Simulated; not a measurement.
# Sb2Cr2O8, BLYP: a self-consistent calculation at fixed positions

Program: an electronic-structure code (development build), plane waves with its own PAW datasets. The cell is a known structure type with other elements put in, at an estimated volume. It was generated, and needn't be a real material.

## Input

Lengths are in Å, energies in eV and positions fractional. Keys for the starting density, mixing and convergence are left out.

```yaml
crystal:
  lattice:
    - [0.0, 3.999425, 0.0]
    - [6.526773, -1.999713, 0.0]
    - [2.106587, 0.0, -6.640796]
  atoms:
    - { symbol: Sb, position: [0.1947, 0.3894, 0.2012] }
    - { symbol: Sb, position: [0.8053, 0.6106, 0.7988] }
    - { symbol: Cr, position: [0.1023, 0.2046, 0.7709] }
    - { symbol: Cr, position: [0.8977, 0.7954, 0.2291] }
    - { symbol: O, position: [0.262, 0.524, 0.854] }
    - { symbol: O, position: [0.738, 0.476, 0.146] }
    - { symbol: O, position: [0.362, 0.724, 0.201] }
    - { symbol: O, position: [0.638, 0.276, 0.799] }
    - { symbol: O, position: [0.058, 0.116, 0.131] }
    - { symbol: O, position: [0.942, 0.884, 0.869] }
    - { symbol: O, position: [0.135, 0.27, 0.489] }
    - { symbol: O, position: [0.865, 0.73, 0.511] }
kpoints:
  mp_grid: { grid: [5, 3, 3], shift: [0.5, 0.5, 0.0] }
magnetization:
  spin_polarized: false
scf:
  occupations: { method: cold, width: 0.0154 }
  lower_state_search: "off"
hamiltonian:
  pseudopotentials: { kind: paw }
  xc: blyp
basis:
  ecutwfc: 420
```

## Result

- Free energy: -24320.9542 eV per cell, -2026.7462 eV per atom (its zero depends on the PAW datasets)
- Energy extrapolated to zero smearing: -24320.9541 eV per cell
- Valence electrons: 106
- k-points at the start of the run: 23
- Spin: not polarised

Electrons near each atom are the smooth valence density's integral over a sphere (radii in Å: Sb 1.40, Cr 1.40, O 0.95). The spheres may overlap, only waves up to 11 Å⁻¹ are summed, and the values aren't ionic charges.

| Atom | Electrons |
|---|---|
| Sb 1 | 13.49 |
| Sb 2 | 13.49 |
| Cr 3 | 13.43 |
| Cr 4 | 13.43 |
| O 5 | 5.72 |
| O 6 | 5.72 |
| O 7 | 5.58 |
| O 8 | 5.58 |
| O 9 | 5.64 |
| O 10 | 5.64 |
| O 11 | 5.70 |
| O 12 | 5.70 |

Long-wave Fourier components of the smooth valence density, as its integral over the cell times exp(-iG·r), in electrons:

| h k l | d, Å | Re | Im |
|---|---|---|---|
| 0 0 1 | 6.641 | 17.7 | 0.00 |
| 0 1 0 | 6.221 | -18.4 | 0.00 |
| 0 1 1 | 5.433 | 6.01 | 0.00 |
| 0 1 -1 | 3.979 | -14.5 | 0.00 |
| 1 0 0 | 3.808 | 32.5 | 0.00 |
| 1 -1 0 | 3.808 | 32.5 | 0.00 |
| 1 0 1 | 3.443 | -6.43 | 0.00 |
| 1 -1 -1 | 3.443 | -6.43 | 0.00 |
| 0 1 2 | 3.385 | 5.39 | 0.00 |
| 0 0 2 | 3.320 | -35.5 | 0.00 |
| 0 2 1 | 3.215 | 31.4 | 0.00 |
| 1 0 -1 | 3.179 | 8.64 | 0.00 |
| 1 -1 1 | 3.179 | 8.65 | 0.00 |
| 0 2 0 | 3.111 | -20.4 | 0.00 |

This state isn't known to be the ground state.
